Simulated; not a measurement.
# Ag2Cd4Au2NdZn5, PBE: a self-consistent calculation at fixed positions

Program: an electronic-structure code (development build), plane waves with its own PAW datasets. The cell is a stack of two films. It was generated, and needn't be a real material.

## Input

Lengths are in Å, energies in eV and positions fractional. Keys for the starting density, mixing and convergence are left out.

```yaml
crystal:
  lattice:
    - [6.05057, 0.00554, -0.010057]
    - [-0.004111, -4.541197, 0.003836]
    - [-0.017013, -0.008744, 10.285481]
  atoms:
    - { symbol: Ag, position: [0.535334, 0.572629, 0.133154] }
    - { symbol: Ag, position: [0.03239, 0.07759, 0.403871] }
    - { symbol: Cd, position: [0.786942, 0.07306, 0.131701] }
    - { symbol: Cd, position: [0.292179, 0.585651, 0.401251] }
    - { symbol: Cd, position: [0.289258, 0.075948, 0.128985] }
    - { symbol: Cd, position: [0.790345, 0.57508, 0.399337] }
    - { symbol: Au, position: [0.040725, 0.569081, 0.129436] }
    - { symbol: Au, position: [0.546553, 0.077794, 0.399344] }
    - { symbol: Nd, position: [0.379894, 0.976795, 0.881368] }
    - { symbol: Zn, position: [0.629887, 0.478196, 0.68799] }
    - { symbol: Zn, position: [0.878526, 0.469409, 0.878868] }
    - { symbol: Zn, position: [0.115916, 0.488614, 0.690553] }
    - { symbol: Zn, position: [0.367726, 0.98955, 0.623575] }
    - { symbol: Zn, position: [0.86923, 0.982984, 0.757291] }
kpoints:
  mp_grid: { grid: [3, 4, 2], shift: [0.5, 0.5, 0.0] }
magnetization:
  spin_polarized: false
scf:
  occupations: { method: fermi_dirac }
  lower_state_search: "off"
hamiltonian:
  pseudopotentials: { kind: paw }
  xc: pbe
basis:
  ecutwfc: 420
```

## Result

- Free energy: -98421.6137 eV per cell, -7030.1153 eV per atom (its zero depends on the PAW datasets)
- Energy extrapolated to zero smearing: -98421.2265 eV per cell
- Valence electrons: 230
- k-points at the start of the run: 12
- Spin: not polarised

Electrons near each atom are the smooth valence density's integral over a sphere (radii in Å: Ag 1.40, Cd 1.40, Au 1.40, Nd 1.40, Zn 1.40). The spheres may overlap, only waves up to 11 Å⁻¹ are summed, and the values aren't ionic charges.

| Atom | Electrons |
|---|---|
| Ag 1 | 18.13 |
| Ag 2 | 18.09 |
| Cd 3 | 18.83 |
| Cd 4 | 18.83 |
| Cd 5 | 18.99 |
| Cd 6 | 18.85 |
| Au 7 | 17.86 |
| Au 8 | 17.93 |
| Nd 9 | 11.60 |
| Zn 10 | 11.11 |
| Zn 11 | 11.26 |
| Zn 12 | 11.12 |
| Zn 13 | 11.24 |
| Zn 14 | 11.14 |

Long-wave Fourier components of the smooth valence density, as its integral over the cell times exp(-iG·r), in electrons:

| h k l | d, Å | Re | Im |
|---|---|---|---|
| 0 0 1 | 10.285 | -8.31 | -40.6 |
| 1 0 0 | 6.051 | 0.15 | 1.41 |
| 1 0 -1 | 5.223 | 6.07 | 0.43 |
| 1 0 1 | 5.208 | 2.29 | 7.62 |
| 0 0 2 | 5.143 | -7.47 | -6.50 |
| 0 1 0 | 4.541 | -0.28 | -0.99 |
| 0 1 1 | 4.157 | 3.43 | -4.28 |
| 0 1 -1 | 4.152 | 2.09 | -0.37 |
| 1 0 -2 | 3.925 | 3.70 | -17.2 |
| 1 0 2 | 3.912 | -15.3 | 0.57 |
| 1 -1 0 | 3.635 | -15.1 | -8.80 |
| 1 1 0 | 3.629 | -8.29 | -14.1 |
| 1 -1 -1 | 3.431 | -11.4 | 6.18 |
| 0 0 3 | 3.429 | -16.5 | -85.9 |

This state isn't known to be the ground state.
